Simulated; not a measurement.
# Pt6PdTa2, a composed functional +U: a self-consistent calculation at fixed positions

Program: an electronic-structure code (development build), plane waves with its own PAW datasets. The cell is a known structure type with other elements put in, then strained and with its atoms displaced. It was generated, and needn't be a real material.

## Input

Lengths are in Å, energies in eV and positions fractional. Keys for the starting density, mixing and convergence are left out.

```yaml
crystal:
  lattice:
    - [0.004592, 3.092808, 0.029894]
    - [5.509227, -1.538132, -0.022983]
    - [-1.456145, 1.462096, -8.645935]
  atoms:
    - { symbol: Pt, position: [0.006577, 0.782604, 0.761688] }
    - { symbol: Pt, position: [0.998421, 0.225227, 0.244383] }
    - { symbol: Pd, position: [0.012568, 0.998674, 0.998737] }
    - { symbol: Pt, position: [0.786163, 0.691094, 0.125022] }
    - { symbol: Pt, position: [0.223475, 0.310419, 0.869081] }
    - { symbol: Ta, position: [0.313387, 0.921141, 0.294733] }
    - { symbol: Ta, position: [0.689048, 0.07358, 0.70683] }
    - { symbol: Pt, position: [0.338389, 0.221488, 0.540807] }
    - { symbol: Pt, position: [0.650532, 0.770866, 0.4637] }
kpoints:
  mp_grid: { grid: [6, 4, 2], shift: [0.0, 0.0, 0.0] }
magnetization:
  spin_polarized: false
scf:
  occupations: { method: fermi_dirac }
  lower_state_search: "off"
hamiltonian:
  pseudopotentials: { kind: paw }
  xc: { exchange: pbe, correlation: lyp }
  hubbard:
    projectors: all-electron-ortho-atomic
    sites: [{ species: Ta, l: d, u_eff: 5.11 }]
basis:
  ecutwfc: 420
```

## Result

- Free energy: -101839.3479 eV per cell, -11315.4831 eV per atom (its zero depends on the PAW datasets)
- Energy extrapolated to zero smearing: -101839.2831 eV per cell
- Valence electrons: 152
- k-points at the start of the run: 28
- Spin: not polarised

Electrons near each atom are the smooth valence density's integral over a sphere (radii in Å: Pt 1.40, Pd 1.40, Ta 1.40). The spheres may overlap, only waves up to 11 Å⁻¹ are summed, and the values aren't ionic charges.

| Atom | Electrons |
|---|---|
| Pt 1 | 17.63 |
| Pt 2 | 17.47 |
| Pd 3 | 18.69 |
| Pt 4 | 17.64 |
| Pt 5 | 17.64 |
| Ta 6 | 12.45 |
| Ta 7 | 12.63 |
| Pt 8 | 17.49 |
| Pt 9 | 17.45 |

Eigenvalues of the Hubbard occupation matrices (for one spin):

- Ta 6 5d: 0.29 0.30 0.44 0.45 0.52
- Ta 7 5d: 0.30 0.31 0.44 0.46 0.52

Long-wave Fourier components of the smooth valence density, as its integral over the cell times exp(-iG·r), in electrons:

| h k l | d, Å | Re | Im |
|---|---|---|---|
| 0 0 1 | 8.662 | 3.04 | 1.03 |
| 0 1 0 | 5.436 | 33.0 | 0.45 |
| 0 1 -1 | 4.989 | -7.77 | -0.26 |
| 0 0 2 | 4.331 | -5.20 | 0.69 |
| 0 1 1 | 4.297 | 5.11 | 1.64 |
| 0 1 -2 | 3.697 | -4.92 | 1.44 |
| 0 1 2 | 3.144 | 5.83 | 1.34 |
| 1 0 0 | 2.963 | 20.3 | -1.74 |
| 1 -1 1 | 2.945 | 19.8 | -0.97 |
| 1 -1 0 | 2.919 | 38.4 | -1.01 |
| 1 0 1 | 2.901 | 36.5 | -0.63 |
| 0 0 3 | 2.887 | -14.1 | 0.09 |
| 0 1 -3 | 2.744 | -19.9 | -1.09 |
| 0 2 -1 | 2.725 | 22.1 | 0.53 |

This state isn't known to be the ground state.
